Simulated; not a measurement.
# KMo, PBE with spin-orbit coupling: a self-consistent calculation at fixed positions

Program: an electronic-structure code (development build), plane waves with its own PAW datasets. The cell is a known structure type with other elements put in, at an estimated volume. It was generated, and needn't be a real material.

## Input

Lengths are in Å, energies in eV and positions fractional. Keys for the starting density, mixing and convergence are left out.

```yaml
crystal:
  lattice:
    - [0.0, 3.335764, 3.335764]
    - [3.335764, 0.0, 3.335764]
    - [3.335764, 3.335764, 0.0]
  atoms:
    - { symbol: K, position: [0.0, 0.0, 0.0] }
    - { symbol: Mo, position: [0.5, 0.5, 0.5], spin: 2, spin_axis: [0.70711, 0.70711, 0.0] }
kpoints:
  mp_grid: { grid: [5, 5, 5], shift: [0.0, 0.0, 0.0] }
magnetization:
  noncollinear: true
  spin_orbit: true
scf:
  occupations: { method: fermi_dirac }
hamiltonian:
  pseudopotentials: { kind: paw_fr }
  xc: pbe
basis:
  ecutwfc: 420
```

## Result

- Free energy: -6489.6910 eV per cell, -3244.8455 eV per atom (its zero depends on the PAW datasets)
- Energy extrapolated to zero smearing: -6489.6683 eV per cell
- Valence electrons: 23
- k-points at the start of the run: 27
- Spin: spinor wavefunctions
- Total spin moment of the cell: about (3.5, 3.5, 0.0) μB

Electrons near each atom are the smooth valence density's integral over a sphere (radii in Å: K 1.40, Mo 1.40). The spheres may overlap, only waves up to 11 Å⁻¹ are summed, and the values aren't ionic charges. The spin moments are the program's own, under a smooth weight round each atom that overlaps its neighbours', so an atom can show some of a neighbour's spin and they needn't add up to the total.

| Atom | Electrons | Spin moment (x, y, z), μB |
|---|---|---|
| K 1 | 7.90 | 0.06, 0.06, 0.00 |
| Mo 2 | 12.26 | 2.12, 2.12, 0.00 |

Long-wave Fourier components of the smooth valence density, as its integral over the cell times exp(-iG·r), in electrons:

| h k l | d, Å | Re | Im |
|---|---|---|---|
| 0 0 1 | 3.852 | -3.48 | 0.00 |
| 0 1 0 | 3.852 | -3.48 | 0.00 |
| 1 0 0 | 3.852 | -3.48 | 0.00 |
| 1 1 1 | 3.852 | -3.48 | 0.00 |
| 0 1 1 | 3.336 | 14.0 | 0.00 |
| 1 0 1 | 3.336 | 14.0 | 0.00 |
| 1 1 0 | 3.336 | 14.0 | 0.00 |
| 0 1 -1 | 2.359 | 9.72 | 0.00 |
| 1 0 -1 | 2.359 | 9.72 | 0.00 |
| 1 1 2 | 2.359 | 9.72 | 0.00 |
| 1 2 1 | 2.359 | 9.72 | 0.00 |
| 1 -1 0 | 2.359 | 9.72 | 0.00 |
| 2 1 1 | 2.359 | 9.72 | 0.00 |
| 0 1 2 | 2.011 | -1.55 | 0.00 |

This state isn't known to be the ground state.
